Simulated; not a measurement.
# F6NaMnCs2, a composed functional: a self-consistent calculation at fixed positions

Program: an electronic-structure code (development build), plane waves with its own PAW datasets. The cell is strained, with displaced atoms. It was generated, and needn't be a real material.

## Input

Lengths are in Å, energies in eV and positions fractional. Keys for the starting density, mixing and convergence are left out.

```yaml
crystal:
  lattice:
    - [0.006839, 4.256228, 4.277461]
    - [4.358722, 0.07921, 4.20509]
    - [4.518373, 4.343508, -0.08044]
  atoms:
    - { symbol: F, position: [0.790759, 0.22228, 0.213987] }
    - { symbol: F, position: [0.203093, 0.797451, 0.215046] }
    - { symbol: F, position: [0.219961, 0.789385, 0.771734] }
    - { symbol: F, position: [0.784421, 0.229443, 0.781868] }
    - { symbol: F, position: [0.218931, 0.202502, 0.784975] }
    - { symbol: F, position: [0.774227, 0.77947, 0.222934] }
    - { symbol: Na, position: [0.500335, 0.502502, 0.503072] }
    - { symbol: Mn, position: [0.973426, 0.003711, 0.023744] }
    - { symbol: Cs, position: [0.257038, 0.24426, 0.25648] }
    - { symbol: Cs, position: [0.749191, 0.734975, 0.76329] }
kpoints:
  mp_grid: { grid: [4, 4, 4], shift: [0.0, 0.0, 0.0] }
magnetization:
  spin_polarized: false
scf:
  occupations: { method: gaussian, width: 0.2322 }
  lower_state_search: "off"
hamiltonian:
  pseudopotentials: { kind: paw }
  xc: { exchange: r2scan, correlation: pbesol }
basis:
  ecutwfc: 500
```

## Result

- Free energy: -21668.1839 eV per cell, -2166.8184 eV per atom (its zero depends on the PAW datasets)
- Energy extrapolated to zero smearing: -21668.0104 eV per cell
- Valence electrons: 84
- k-points at the start of the run: 36
- Spin: not polarised

Electrons near each atom are the smooth valence density's integral over a sphere (radii in Å: F 0.96, Na 1.40, Mn 1.40, Cs 1.40). The spheres may overlap, only waves up to 11 Å⁻¹ are summed, and the values aren't ionic charges.

| Atom | Electrons |
|---|---|
| F 1 | 6.79 |
| F 2 | 6.80 |
| F 3 | 6.74 |
| F 4 | 6.78 |
| F 5 | 6.76 |
| F 6 | 6.80 |
| Na 7 | 8.21 |
| Mn 8 | 16.02 |
| Cs 9 | 6.72 |
| Cs 10 | 6.72 |

Long-wave Fourier components of the smooth valence density, as its integral over the cell times exp(-iG·r), in electrons:

| h k l | d, Å | Re | Im |
|---|---|---|---|
| 0 0 1 | 5.115 | 12.7 | -1.56 |
| 1 1 1 | 4.993 | 13.6 | 0.23 |
| 1 0 0 | 4.982 | 12.9 | 2.11 |
| 0 1 0 | 4.874 | 13.1 | -0.33 |
| 0 1 1 | 4.431 | 22.6 | -3.03 |
| 1 1 0 | 4.279 | 22.9 | -1.24 |
| 1 0 1 | 4.258 | 23.4 | 0.42 |
| 1 0 -1 | 3.133 | 13.5 | 4.31 |
| 1 1 2 | 3.131 | 14.1 | -2.14 |
| 1 2 1 | 3.026 | 13.8 | -2.16 |
| 0 1 -1 | 3.020 | 13.8 | 1.30 |
| 2 1 1 | 3.017 | 13.9 | -0.30 |
| 1 -1 0 | 3.013 | 13.8 | -0.11 |
| 0 1 2 | 2.709 | 0.67 | -3.13 |

This state isn't known to be the ground state.
